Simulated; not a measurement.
# CaS, r2SCAN: a self-consistent calculation at fixed positions

Program: an electronic-structure code (development build), plane waves with its own PAW datasets. The cell is a known structure type with other elements put in, at an estimated volume. It was generated, and needn't be a real material.

## Input

Lengths are in Å, energies in eV and positions fractional. Keys for the starting density, mixing and convergence are left out.

```yaml
crystal:
  lattice:
    - [0.0, 2.848973, 2.848973]
    - [2.848973, 0.0, 2.848973]
    - [2.848973, 2.848973, 0.0]
  atoms:
    - { symbol: Ca, position: [0.0, 0.0, 0.0] }
    - { symbol: S, position: [0.5, 0.5, 0.5] }
kpoints:
  mp_grid: { grid: [6, 6, 6], shift: [0.0, 0.0, 0.0] }
magnetization:
  spin_polarized: false
scf:
  occupations: { method: fermi_dirac }
  lower_state_search: "off"
hamiltonian:
  pseudopotentials: { kind: paw }
  xc: r2scan
basis:
  ecutwfc: 500
```

## Result

- Free energy: -2732.4109 eV per cell, -1366.2055 eV per atom (its zero depends on the PAW datasets)
- Energy extrapolated to zero smearing: -2732.4109 eV per cell
- Valence electrons: 16
- k-points at the start of the run: 16
- Spin: not polarised

Electrons near each atom are the smooth valence density's integral over a sphere (radii in Å: Ca 1.40, S 1.32). The spheres may overlap, only waves up to 11 Å⁻¹ are summed, and the values aren't ionic charges.

| Atom | Electrons |
|---|---|
| Ca 1 | 8.43 |
| S 2 | 5.43 |

Long-wave Fourier components of the smooth valence density, as its integral over the cell times exp(-iG·r), in electrons:

| h k l | d, Å | Re | Im |
|---|---|---|---|
| 0 0 1 | 3.290 | 2.87 | 0.00 |
| 0 1 0 | 3.290 | 2.87 | 0.00 |
| 1 0 0 | 3.290 | 2.87 | 0.00 |
| 1 1 1 | 3.290 | 2.87 | 0.00 |
| 0 1 1 | 2.849 | 7.83 | 0.00 |
| 1 0 1 | 2.849 | 7.83 | 0.00 |
| 1 1 0 | 2.849 | 7.83 | 0.00 |
| 0 1 -1 | 2.014 | 4.40 | 0.00 |
| 1 0 -1 | 2.014 | 4.40 | 0.00 |
| 1 1 2 | 2.014 | 4.40 | 0.00 |
| 1 2 1 | 2.014 | 4.40 | 0.00 |
| 1 -1 0 | 2.014 | 4.40 | 0.00 |
| 2 1 1 | 2.014 | 4.40 | 0.00 |
| 1 1 -1 | 1.718 | 2.54 | 0.00 |

This state isn't known to be the ground state.
